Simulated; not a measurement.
# O3AgN, r2SCAN: a self-consistent calculation at fixed positions

Program: an electronic-structure code (development build), plane waves with its own PAW datasets. The cell is strained, with displaced atoms. It was generated, and needn't be a real material.

## Input

Lengths are in Å, energies in eV and positions fractional. Keys for the starting density, mixing and convergence are left out.

```yaml
crystal:
  lattice:
    - [2.586362, 1.528172, 2.715851]
    - [-2.568473, 1.523429, 2.701942]
    - [0.004837, -2.982075, 2.672051]
  atoms:
    - { symbol: O, position: [0.558788, 0.148586, 0.546759] }
    - { symbol: O, position: [0.566635, 0.55471, 0.145303] }
    - { symbol: O, position: [0.165042, 0.560917, 0.555503] }
    - { symbol: Ag, position: [0.996487, 0.003679, 0.985923] }
    - { symbol: "N", position: [0.411068, 0.430789, 0.431088] }
kpoints:
  mp_grid: { grid: [5, 5, 5], shift: [0.0, 0.0, 0.0] }
magnetization:
  spin_polarized: false
scf:
  occupations: { method: fermi_dirac, width: 0.0509 }
  lower_state_search: "off"
hamiltonian:
  pseudopotentials: { kind: paw }
  xc: r2scan
basis:
  ecutwfc: 500
```

## Result

- Free energy: -9687.3423 eV per cell, -1937.4685 eV per atom (its zero depends on the PAW datasets)
- Energy extrapolated to zero smearing: -9687.3423 eV per cell
- Valence electrons: 42
- k-points at the start of the run: 63
- Spin: not polarised

Electrons near each atom are the smooth valence density's integral over a sphere (radii in Å: O 0.95, Ag 1.40, N 1.02). The spheres may overlap, only waves up to 11 Å⁻¹ are summed, and the values aren't ionic charges.

| Atom | Electrons |
|---|---|
| O 1 | 6.05 |
| O 2 | 5.95 |
| O 3 | 6.34 |
| Ag 4 | 17.74 |
| N 5 | 7.31 |

Long-wave Fourier components of the smooth valence density, as its integral over the cell times exp(-iG·r), in electrons:

| h k l | d, Å | Re | Im |
|---|---|---|---|
| 1 0 0 | 3.940 | 4.99 | -1.94 |
| 0 1 0 | 3.919 | 5.20 | -2.28 |
| 0 0 1 | 3.910 | 5.09 | -0.98 |
| 1 1 0 | 3.036 | 15.8 | 8.02 |
| 1 0 1 | 2.994 | 15.8 | 9.70 |
| 0 1 1 | 2.982 | 14.9 | 8.42 |
| 1 1 1 | 2.696 | 9.97 | -13.9 |
| 1 0 -1 | 2.598 | 11.1 | -0.11 |
| 0 1 -1 | 2.594 | 11.1 | -1.17 |
| 1 -1 0 | 2.577 | 11.1 | 0.80 |
| 1 1 -1 | 2.180 | 14.5 | -7.24 |
| 1 -1 1 | 2.153 | 14.4 | -4.48 |
| 1 -1 -1 | 2.151 | 15.0 | 4.17 |
| 2 0 0 | 1.970 | 11.9 | -4.76 |

This state isn't known to be the ground state.
